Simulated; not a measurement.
# BH4, revPBE: a self-consistent calculation at fixed positions

Program: an electronic-structure code (development build), plane waves with its own PAW datasets. The system is an isolated atom, molecule or cluster in a periodic box.

## Input

Lengths are in Å, energies in eV and positions fractional. Keys for the starting density, mixing and convergence are left out.

```yaml
crystal:
  lattice:
    - [11.389387, 0.0, 0.0]
    - [0.0, 11.362575, 0.0]
    - [0.0, 0.0, 11.272656]
  atoms:
    - { symbol: B, position: [0.492430713, 0.497226559, 0.518054126] }
    - { symbol: H, position: [0.423291213, 0.575709954, 0.515583536] }
    - { symbol: H, position: [0.519579263, 0.470196385, 0.427674493] }
    - { symbol: H, position: [0.482552951, 0.424290046, 0.572325507] }
    - { symbol: H, position: [0.576708787, 0.553304325, 0.55653982] }
kpoints:
  mp_grid: { grid: [1, 1, 1], shift: [0.0, 0.0, 0.0] }
magnetization:
  spin_polarized: false
scf:
  occupations: { method: gaussian, width: 0.024 }
  lower_state_search: "off"
hamiltonian:
  pseudopotentials: { kind: paw }
  xc: revpbe
basis:
  ecutwfc: 420
```

## Result

- Free energy: -216.7161 eV per cell, -43.3432 eV per atom (its zero depends on the PAW datasets)
- Energy extrapolated to zero smearing: -216.7076 eV per cell
- Valence electrons: 7
- k-points at the start of the run: 1
- Spin: not polarised

Electrons near each atom are the smooth valence density's integral over a sphere (radii in Å: B 1.15, H 0.66). The spheres may overlap, only waves up to 11 Å⁻¹ are summed, and the values aren't ionic charges.

| Atom | Electrons |
|---|---|
| B 1 | 3.79 |
| H 2 | 0.72 |
| H 3 | 0.84 |
| H 4 | 0.91 |
| H 5 | 0.65 |

Long-wave Fourier components of the smooth valence density, as its integral over the cell times exp(-iG·r), in electrons:

| h k l | d, Å | Re | Im |
|---|---|---|---|
| 1 0 0 | 11.389 | -6.51 | -0.14 |
| 0 1 0 | 11.363 | -6.43 | 0.03 |
| 0 0 1 | 11.273 | -6.42 | 0.72 |
| 1 1 0 | 8.044 | 6.03 | 0.14 |
| 1 -1 0 | 8.044 | 5.95 | 0.06 |
| 1 0 1 | 8.012 | 5.99 | -0.50 |
| 1 0 -1 | 8.012 | 5.96 | 0.80 |
| 0 1 1 | 8.003 | 5.88 | -0.70 |
| 0 1 -1 | 8.003 | 5.92 | 0.55 |
| 1 1 1 | 6.548 | -5.55 | 0.41 |
| 1 1 -1 | 6.548 | -5.54 | -0.62 |
| 1 -1 1 | 6.548 | -5.46 | 0.50 |
| 1 -1 -1 | 6.548 | -5.43 | -0.73 |
| 2 0 0 | 5.695 | 5.26 | 0.23 |

This state isn't known to be the ground state.
